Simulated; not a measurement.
# RbTbH2, PBE with spin-orbit coupling: a self-consistent calculation at fixed positions

Program: an electronic-structure code (development build), plane waves with its own PAW datasets. The cell is a known structure type with other elements put in, then strained and with its atoms displaced. It was generated, and needn't be a real material.

## Input

Lengths are in Å, energies in eV and positions fractional. Keys for the starting density, mixing and convergence are left out.

```yaml
crystal:
  lattice:
    - [3.672889, 0.017576, 0.041028]
    - [-1.821223, 3.281019, 0.027127]
    - [-1.757512, 1.186845, 6.68891]
  atoms:
    - { symbol: Rb, position: [0.986891, 0.006291, 0.988196] }
    - { symbol: Tb, position: [0.499873, 0.499053, 0.500587], spin: 6, spin_axis: [-0.0248, 0.99077, 0.13329] }
    - { symbol: H, position: [0.247968, 0.755833, 0.706047] }
    - { symbol: H, position: [0.778383, 0.220133, 0.2973] }
kpoints:
  mp_grid: { grid: [6, 6, 3], shift: [0.5, 0.5, 0.0] }
magnetization:
  noncollinear: true
  spin_orbit: true
scf:
  occupations: { method: fermi_dirac }
hamiltonian:
  pseudopotentials: { kind: paw_fr }
  xc: pbe
basis:
  ecutwfc: 420
```

## Result

- Free energy: -13254.7818 eV per cell, -3313.6955 eV per atom (its zero depends on the PAW datasets)
- Energy extrapolated to zero smearing: -13254.6541 eV per cell
- Valence electrons: 30
- k-points at the start of the run: 108
- Spin: spinor wavefunctions
- Total spin moment of the cell: about (-0.3, 6.3, 0.2) μB

Electrons near each atom are the smooth valence density's integral over a sphere (radii in Å: Rb 1.40, Tb 1.40, H 0.66). The spheres may overlap, only waves up to 11 Å⁻¹ are summed, and the values aren't ionic charges. The spin moments are the program's own, under a smooth weight round each atom that overlaps its neighbours', so an atom can show some of a neighbour's spin and they needn't add up to the total.

| Atom | Electrons | Spin moment (x, y, z), μB |
|---|---|---|
| Rb 1 | 7.50 | 0.00, 0.03, 0.00 |
| Tb 2 | 16.73 | -0.30, 5.53, 0.20 |
| H 3 | 0.61 | 0.00, 0.06, 0.00 |
| H 4 | 0.60 | 0.00, 0.06, 0.00 |

Long-wave Fourier components of the smooth valence density, as its integral over the cell times exp(-iG·r), in electrons:

| h k l | d, Å | Re | Im |
|---|---|---|---|
| 0 0 1 | 6.690 | -10.0 | 0.61 |
| 0 0 2 | 3.345 | 15.8 | 0.62 |
| 0 1 0 | 3.230 | -7.40 | -0.24 |
| 1 0 0 | 3.195 | -7.39 | 0.35 |
| 0 1 1 | 3.152 | 14.8 | 0.08 |
| 1 -1 -1 | 3.152 | -7.36 | 0.20 |
| 1 -1 0 | 3.048 | 14.4 | 0.70 |
| 1 0 -1 | 3.035 | 14.4 | 0.20 |
| 1 0 1 | 2.751 | 15.7 | 0.41 |
| 0 1 -1 | 2.715 | 15.6 | -0.18 |
| 1 -1 -2 | 2.688 | 15.4 | -0.25 |
| 0 1 2 | 2.581 | -6.40 | 0.40 |
| 1 -1 1 | 2.506 | -6.31 | 0.59 |
| 1 0 -2 | 2.471 | -6.22 | -0.31 |

This state isn't known to be the ground state. An open f shell has many self-consistent states, and a run often ends in a higher one.
